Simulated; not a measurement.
# W2Co6, PBEsol: a self-consistent calculation at fixed positions

Program: an electronic-structure code (development build), plane waves with its own PAW datasets. The cell is a known structure type with other elements put in, then strained and with its atoms displaced. It was generated, and needn't be a real material.

## Input

Lengths are in Å, energies in eV and positions fractional. Keys for the starting density, mixing and convergence are left out.

```yaml
crystal:
  lattice:
    - [5.187227, 0.0017, 0.003999]
    - [-2.592141, 4.45853, 0.060816]
    - [0.003209, 0.058209, 4.062041]
  atoms:
    - { symbol: W, position: [0.332511, 0.657629, 0.278174] }
    - { symbol: W, position: [0.664846, 0.351375, 0.739847] }
    - { symbol: Co, position: [0.846468, 0.662417, 0.259136] }
    - { symbol: Co, position: [0.149558, 0.823807, 0.771885] }
    - { symbol: Co, position: [0.327268, 0.155995, 0.210559] }
    - { symbol: Co, position: [0.165556, 0.310704, 0.757682] }
    - { symbol: Co, position: [0.825338, 0.160697, 0.245745] }
    - { symbol: Co, position: [0.635424, 0.82476, 0.76768] }
kpoints:
  mp_grid: { grid: [4, 4, 5], shift: [0.5, 0.0, 0.0] }
magnetization:
  spin_polarized: false
scf:
  occupations: { method: gaussian, width: 0.0114 }
  lower_state_search: "off"
hamiltonian:
  pseudopotentials: { kind: paw }
  xc: pbesol
basis:
  ecutwfc: 420
```

## Result

- Free energy: -51071.2272 eV per cell, -6383.9034 eV per atom (its zero depends on the PAW datasets)
- Energy extrapolated to zero smearing: -51071.2270 eV per cell
- Valence electrons: 130
- k-points at the start of the run: 40
- Spin: not polarised

Electrons near each atom are the smooth valence density's integral over a sphere (radii in Å: W 1.40, Co 1.39). The spheres may overlap, only waves up to 11 Å⁻¹ are summed, and the values aren't ionic charges.

| Atom | Electrons |
|---|---|
| W 1 | 12.73 |
| W 2 | 12.74 |
| Co 3 | 17.30 |
| Co 4 | 17.25 |
| Co 5 | 17.27 |
| Co 6 | 17.25 |
| Co 7 | 17.16 |
| Co 8 | 17.28 |

Long-wave Fourier components of the smooth valence density, as its integral over the cell times exp(-iG·r), in electrons:

| h k l | d, Å | Re | Im |
|---|---|---|---|
| 1 0 0 | 4.485 | 4.33 | -1.41 |
| 1 -1 0 | 4.482 | 4.47 | -1.87 |
| 0 1 0 | 4.458 | 4.36 | 0.82 |
| 0 0 1 | 4.061 | 5.00 | 0.36 |
| 0 1 1 | 3.045 | -4.37 | -2.77 |
| 1 0 1 | 3.034 | 9.33 | -5.13 |
| 1 -1 -1 | 3.029 | 10.7 | -4.98 |
| 1 -1 1 | 2.990 | -6.99 | 0.42 |
| 1 0 -1 | 2.987 | -10.3 | -1.30 |
| 0 1 -1 | 2.961 | 13.4 | -1.18 |
| 2 -1 0 | 2.594 | -10.6 | -9.68 |
| 1 1 0 | 2.579 | -10.8 | -2.44 |
| 1 -2 0 | 2.578 | -10.8 | 5.89 |
| 2 0 0 | 2.242 | -30.1 | -2.61 |

This state isn't known to be the ground state.
